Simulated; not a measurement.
# LuRbBiO4Br, BLYP: a self-consistent calculation at fixed positions

Program: an electronic-structure code (development build), plane waves with its own PAW datasets. The cell is a crystal's, with a point defect. It was generated, and needn't be a real material.

## Input

Lengths are in Å, energies in eV and positions fractional. Keys for the starting density, mixing and convergence are left out.

```yaml
crystal:
  lattice:
    - [3.956295, 0.1522, 0.047513]
    - [0.1522, 3.888375, 0.03351]
    - [0.112819, 0.079571, 8.622086]
  atoms:
    - { symbol: Lu, position: [0.985338, 0.007785, 0.006343] }
    - { symbol: Rb, position: [0.493316, 0.477374, 0.734568] }
    - { symbol: Bi, position: [0.534973, 0.502548, 0.261148] }
    - { symbol: O, position: [0.54072, 0.973698, 0.85197] }
    - { symbol: O, position: [0.975255, 0.442197, 0.848985] }
    - { symbol: O, position: [0.520919, 0.955684, 0.136589] }
    - { symbol: O, position: [0.972147, 0.508146, 0.135269] }
    - { symbol: Br, position: [0.02523, 0.98942, 0.506593] }
kpoints:
  mp_grid: { grid: [5, 5, 2], shift: [0.0, 0.0, 0.5] }
magnetization:
  spin_polarized: false
scf:
  occupations: { method: fermi_dirac }
  lower_state_search: "off"
hamiltonian:
  pseudopotentials: { kind: paw }
  xc: blyp
basis:
  ecutwfc: 420
```

## Result

- Free energy: -35531.9934 eV per cell, -4441.4992 eV per atom (its zero depends on the PAW datasets)
- Energy extrapolated to zero smearing: -35531.8772 eV per cell
- Valence electrons: 80
- k-points at the start of the run: 25
- Spin: not polarised

Electrons near each atom are the smooth valence density's integral over a sphere (radii in Å: Lu 1.40, Rb 1.40, Bi 1.40, O 0.95, Br 1.40). The spheres may overlap, only waves up to 11 Å⁻¹ are summed, and the values aren't ionic charges.

| Atom | Electrons |
|---|---|
| Lu 1 | 23.14 |
| Rb 2 | 7.86 |
| Bi 3 | 12.90 |
| O 4 | 5.56 |
| O 5 | 5.59 |
| O 6 | 5.78 |
| O 7 | 5.79 |
| Br 8 | 6.06 |

Long-wave Fourier components of the smooth valence density, as its integral over the cell times exp(-iG·r), in electrons:

| h k l | d, Å | Re | Im |
|---|---|---|---|
| 0 0 1 | 8.619 | 30.0 | -5.50 |
| 0 0 2 | 4.310 | 3.89 | -2.10 |
| 1 0 0 | 3.946 | 8.64 | 6.68 |
| 0 1 0 | 3.879 | 8.53 | -0.63 |
| 1 0 1 | 3.621 | 18.0 | 7.94 |
| 0 1 1 | 3.559 | 19.0 | 3.20 |
| 1 0 -1 | 3.556 | 14.4 | 0.98 |
| 0 1 -1 | 3.516 | 13.4 | -4.30 |
| 1 0 2 | 2.946 | 30.5 | -2.85 |
| 0 1 2 | 2.907 | 33.1 | -1.55 |
| 1 1 0 | 2.880 | 13.6 | -3.46 |
| 1 0 -2 | 2.876 | 30.9 | 0.80 |
| 0 0 3 | 2.873 | 1.21 | -0.24 |
| 0 1 -2 | 2.860 | 28.5 | 1.34 |

This state isn't known to be the ground state.
